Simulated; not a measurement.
# Cu2CaS2, HSE06: a self-consistent calculation at fixed positions

Program: an electronic-structure code (development build), plane waves with its own PAW datasets. The cell is strained, with displaced atoms. It was generated, and needn't be a real material.

## Input

Lengths are in Å, energies in eV and positions fractional. Keys for the starting density, mixing and convergence are left out.

```yaml
crystal:
  lattice:
    - [2.04234, 3.418813, -0.042891]
    - [-1.895619, 3.334103, -0.015575]
    - [-0.045224, -0.055885, 6.568481]
  atoms:
    - { symbol: Cu, position: [0.386101, 0.334167, 0.368602], spin: 1.0 }
    - { symbol: Cu, position: [0.65617, 0.66789, 0.632533], spin: 1.0 }
    - { symbol: Ca, position: [0.007518, 0.953448, 0.977579], spin: 0.0 }
    - { symbol: S, position: [0.322159, 0.346397, 0.726756], spin: 0.0 }
    - { symbol: S, position: [0.674368, 0.651781, 0.266032], spin: 0.0 }
kpoints:
  mp_grid: { grid: [3, 3, 2], shift: [0, 0, 0] }
magnetization:
  spin_polarized: true
scf:
  occupations: { method: gaussian, width: 0.1545 }
hamiltonian:
  pseudopotentials: { kind: paw }
  xc: hse06
basis:
  ecutwfc: 420
```

## Result

The hybrid ran on the mesh above. Its free energy and density were then corrected to a 5×5×3 mesh, by adding the change that a PBE run showed between the two meshes.

- Free energy: -16876.3055 eV per cell, -3375.2611 eV per atom (its zero depends on the PAW datasets)
- Valence electrons: 60
- k-points at the start of the run: 10
- Spin: collinear, with every site's spin moment under 0.01 μB

Electrons near each atom are the smooth valence density's integral over a sphere (radii in Å: Cu 1.40, Ca 1.40, S 1.32). The spheres may overlap, only waves up to 11 Å⁻¹ are summed, and the values aren't ionic charges.

| Atom | Electrons |
|---|---|
| Cu 1 | 18.81 |
| Cu 2 | 18.77 |
| Ca 3 | 8.47 |
| S 4 | 5.57 |
| S 5 | 5.54 |

Long-wave Fourier components of the smooth valence density, as its integral over the cell times exp(-iG·r), in electrons:

| h k l | d, Å | Re | Im |
|---|---|---|---|
| 0 0 1 | 6.567 | -16.9 | 1.21 |
| 1 0 0 | 3.465 | -17.0 | 2.38 |
| 1 1 0 | 3.374 | -6.78 | 2.81 |
| 0 1 0 | 3.337 | -13.0 | 1.85 |
| 0 0 2 | 3.284 | -2.90 | 1.45 |
| 1 0 -1 | 3.090 | 30.3 | -4.85 |
| 1 0 1 | 3.039 | 7.60 | 1.12 |
| 1 1 -1 | 3.022 | -3.47 | 2.49 |
| 1 1 1 | 2.981 | 27.2 | -1.88 |
| 0 1 1 | 2.979 | 0.79 | 2.55 |
| 0 1 -1 | 2.972 | 30.0 | 0.84 |
| 1 0 -2 | 2.408 | -11.5 | 0.73 |
| 1 1 -2 | 2.373 | 30.2 | -3.54 |
| 1 0 2 | 2.360 | 25.6 | -1.81 |

This state isn't known to be the ground state.
